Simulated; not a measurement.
# Tl6Tb2, r2SCAN: a self-consistent calculation at fixed positions

Program: an electronic-structure code (development build), plane waves with its own PAW datasets. The cell is strained, with displaced atoms. It was generated, and needn't be a real material.

## Input

Lengths are in Å, energies in eV and positions fractional. Keys for the starting density, mixing and convergence are left out.

```yaml
crystal:
  lattice:
    - [4.812633, -0.078049, -4.821225]
    - [-0.044093, 4.697692, 0.033956]
    - [4.814536, -0.010137, 4.823128]
  atoms:
    - { symbol: Tl, position: [0.228765, 0.498525, 0.755777] }
    - { symbol: Tl, position: [0.754837, 0.511524, 0.243264] }
    - { symbol: Tl, position: [0.00584, 0.009848, 0.499912] }
    - { symbol: Tl, position: [0.489631, 0.987439, 0.976814] }
    - { symbol: Tl, position: [0.255856, 0.510727, 0.261588] }
    - { symbol: Tl, position: [0.729923, 0.486267, 0.751705] }
    - { symbol: Tb, position: [0.997926, 0.0023, 0.992501] }
    - { symbol: Tb, position: [0.495358, 0.9927, 0.492941] }
kpoints:
  mp_grid: { grid: [3, 4, 3], shift: [0.5, 0.0, 0.0] }
magnetization:
  spin_polarized: false
scf:
  occupations: { method: methfessel_paxton, width: 0.1101 }
hamiltonian:
  pseudopotentials: { kind: paw }
  xc: r2scan
basis:
  ecutwfc: 500
```

## Result

- Free energy: -88656.5279 eV per cell, -11082.0660 eV per atom (its zero depends on the PAW datasets)
- Energy extrapolated to zero smearing: -88656.5361 eV per cell
- Valence electrons: 116
- k-points at the start of the run: 19
- Spin: not polarised

Electrons near each atom are the smooth valence density's integral over a sphere (radii in Å: Tl 1.40, Tb 1.40). The spheres may overlap, only waves up to 11 Å⁻¹ are summed, and the values aren't ionic charges.

| Atom | Electrons |
|---|---|
| Tl 1 | 11.35 |
| Tl 2 | 11.32 |
| Tl 3 | 11.32 |
| Tl 4 | 11.33 |
| Tl 5 | 11.34 |
| Tl 6 | 11.33 |
| Tb 7 | 16.74 |
| Tb 8 | 16.74 |

Long-wave Fourier components of the smooth valence density, as the integral over the cell of the density times exp(-iG·r), in electrons:

| h k l | d, Å | Re | Im |
|---|---|---|---|
| 0 0 1 | 6.815 | 0.06 | 1.71 |
| 1 0 0 | 6.811 | 0.03 | -1.41 |
| 1 0 -1 | 4.822 | 10.5 | 1.17 |
| 1 0 1 | 4.813 | 10.6 | 1.33 |
| 0 1 0 | 4.697 | 10.3 | 1.07 |
| 1 -1 0 | 3.909 | -0.64 | 0.89 |
| 0 1 -1 | 3.873 | -2.22 | -0.91 |
| 0 1 1 | 3.862 | 1.75 | 1.62 |
| 1 1 0 | 3.825 | 0.69 | -3.03 |
| 0 0 2 | 3.407 | 9.12 | 5.78 |
| 2 0 0 | 3.405 | 9.91 | -1.47 |
| 1 -1 1 | 3.393 | 9.51 | -1.40 |
| 1 -1 -1 | 3.389 | 9.45 | 0.08 |
| 1 1 -1 | 3.341 | 9.37 | -0.64 |

This state isn't known to be the ground state. Spin polarisation was switched off, and a magnetic state may lie much lower.
